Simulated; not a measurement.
# Rh3Ta, PBE: a self-consistent calculation at fixed positions

Program: an electronic-structure code (development build), plane waves with its own PAW datasets. The cell is strained, with displaced atoms. It was generated, and needn't be a real material.

## Input

Lengths are in Å, energies in eV and positions fractional. Keys for the starting density, mixing and convergence are left out.

```yaml
crystal:
  lattice:
    - [3.831909, -0.002376, 0.015763]
    - [-0.002376, 3.799849, 0.021354]
    - [0.015763, 0.021354, 3.83237]
  atoms:
    - { symbol: Rh, position: [0.986641, 0.501099, 0.501505] }
    - { symbol: Rh, position: [0.484942, 0.999496, 0.535643] }
    - { symbol: Rh, position: [0.500599, 0.508689, 0.990404] }
    - { symbol: Ta, position: [0.00169, 0.981611, 0.973833] }
kpoints:
  mp_grid: { grid: [5, 5, 5], shift: [0.5, 0.5, 0.5] }
magnetization:
  spin_polarized: false
scf:
  occupations: { method: fermi_dirac }
  lower_state_search: "off"
hamiltonian:
  pseudopotentials: { kind: paw }
  xc: pbe
basis:
  ecutwfc: 420
```

## Result

- Free energy: -29142.8605 eV per cell, -7285.7151 eV per atom (its zero depends on the PAW datasets)
- Energy extrapolated to zero smearing: -29142.8184 eV per cell
- Valence electrons: 64
- k-points at the start of the run: 63
- Spin: not polarised

Electrons near each atom are the smooth valence density's integral over a sphere (radii in Å: Rh 1.40, Ta 1.40). The spheres may overlap, only waves up to 11 Å⁻¹ are summed, and the values aren't ionic charges.

| Atom | Electrons |
|---|---|
| Rh 1 | 16.65 |
| Rh 2 | 16.70 |
| Rh 3 | 16.67 |
| Ta 4 | 11.51 |

Long-wave Fourier components of the smooth valence density, as its integral over the cell times exp(-iG·r), in electrons:

| h k l | d, Å | Re | Im |
|---|---|---|---|
| 0 0 1 | 3.832 | -4.17 | 5.10 |
| 1 0 0 | 3.832 | -4.34 | -0.18 |
| 0 1 0 | 3.800 | -4.39 | 1.79 |
| 1 0 1 | 2.721 | -4.13 | -1.64 |
| 0 1 1 | 2.713 | -4.00 | 3.57 |
| 1 -1 0 | 2.700 | -3.98 | -2.02 |
| 1 0 -1 | 2.699 | -4.52 | 1.75 |
| 1 1 0 | 2.696 | -3.98 | -1.66 |
| 0 1 -1 | 2.683 | -3.68 | -1.34 |
| 1 1 1 | 2.220 | 27.1 | 0.67 |
| 1 -1 -1 | 2.209 | 26.5 | 1.89 |
| 1 -1 1 | 2.205 | 26.9 | 0.61 |
| 1 1 -1 | 2.191 | 26.3 | 1.91 |
| 0 0 2 | 1.916 | 20.8 | -1.06 |

This state isn't known to be the ground state.
